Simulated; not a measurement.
# AlBrH, PBE: a self-consistent calculation at fixed positions

Program: an electronic-structure code (development build), plane waves with its own PAW datasets. The system is an isolated atom, molecule or cluster in a periodic box.

## Input

Lengths are in Å, energies in eV and positions fractional. Keys for the starting density, mixing and convergence are left out.

```yaml
crystal:
  lattice:
    - [10.078145, 0.0, 0.0]
    - [0.0, 11.10761, 0.0]
    - [0.0, 0.0, 7.899074]
  atoms:
    - { symbol: Al, position: [0.409133364, 0.499762054, 0.489523209], spin: 1.0 }
    - { symbol: Br, position: [0.590866636, 0.366910848, 0.524129722] }
    - { symbol: H, position: [0.435095184, 0.633089152, 0.475870278] }
kpoints:
  mp_grid: { grid: [1, 1, 1], shift: [0.0, 0.0, 0.0] }
magnetization:
  spin_polarized: true
scf:
  occupations: { method: gaussian, width: 0.0753 }
hamiltonian:
  pseudopotentials: { kind: paw }
  xc: pbe
basis:
  ecutwfc: 420
```

## Result

- Free energy: -3335.6803 eV per cell, -1111.8934 eV per atom (its zero depends on the PAW datasets)
- Energy extrapolated to zero smearing: -3335.6803 eV per cell
- Valence electrons: 11
- k-points at the start of the run: 1
- Spin: collinear
- Total spin moment of the cell: about 1.0 μB

Electrons near each atom are the smooth valence density's integral over a sphere (radii in Å: Al 1.40, Br 1.40, H 0.66). The spheres may overlap, only waves up to 11 Å⁻¹ are summed, and the values aren't ionic charges. The spin moments are the program's own, from other spheres that don't overlap.

| Atom | Electrons | Spin moment, μB |
|---|---|---|
| Al 1 | 2.01 | 0.03 |
| Br 2 | 6.06 | 0.06 |
| H 3 | 0.70 | 0.08 |

Long-wave Fourier components of the smooth valence density, as its integral over the cell times exp(-iG·r), in electrons:

| h k l | d, Å | Re | Im |
|---|---|---|---|
| 0 1 0 | 11.108 | -7.59 | -4.24 |
| 1 0 0 | 10.078 | -8.47 | 1.89 |
| 0 0 1 | 7.899 | -9.41 | 0.65 |
| 1 1 0 | 7.464 | 8.51 | 2.31 |
| 1 -1 0 | 7.464 | 3.07 | -4.08 |
| 0 1 1 | 6.437 | 7.25 | 3.21 |
| 0 1 -1 | 6.437 | 5.70 | 3.95 |
| 1 0 1 | 6.217 | 6.68 | -2.16 |
| 1 0 -1 | 6.217 | 7.88 | -1.16 |
| 0 2 0 | 5.554 | 0.94 | 4.56 |
| 1 1 1 | 5.425 | -7.55 | -1.34 |
| 1 1 -1 | 5.425 | -7.12 | -2.46 |
| 1 -1 1 | 5.425 | -1.57 | 3.52 |
| 1 -1 -1 | 5.425 | -3.62 | 3.47 |

This state isn't known to be the ground state.
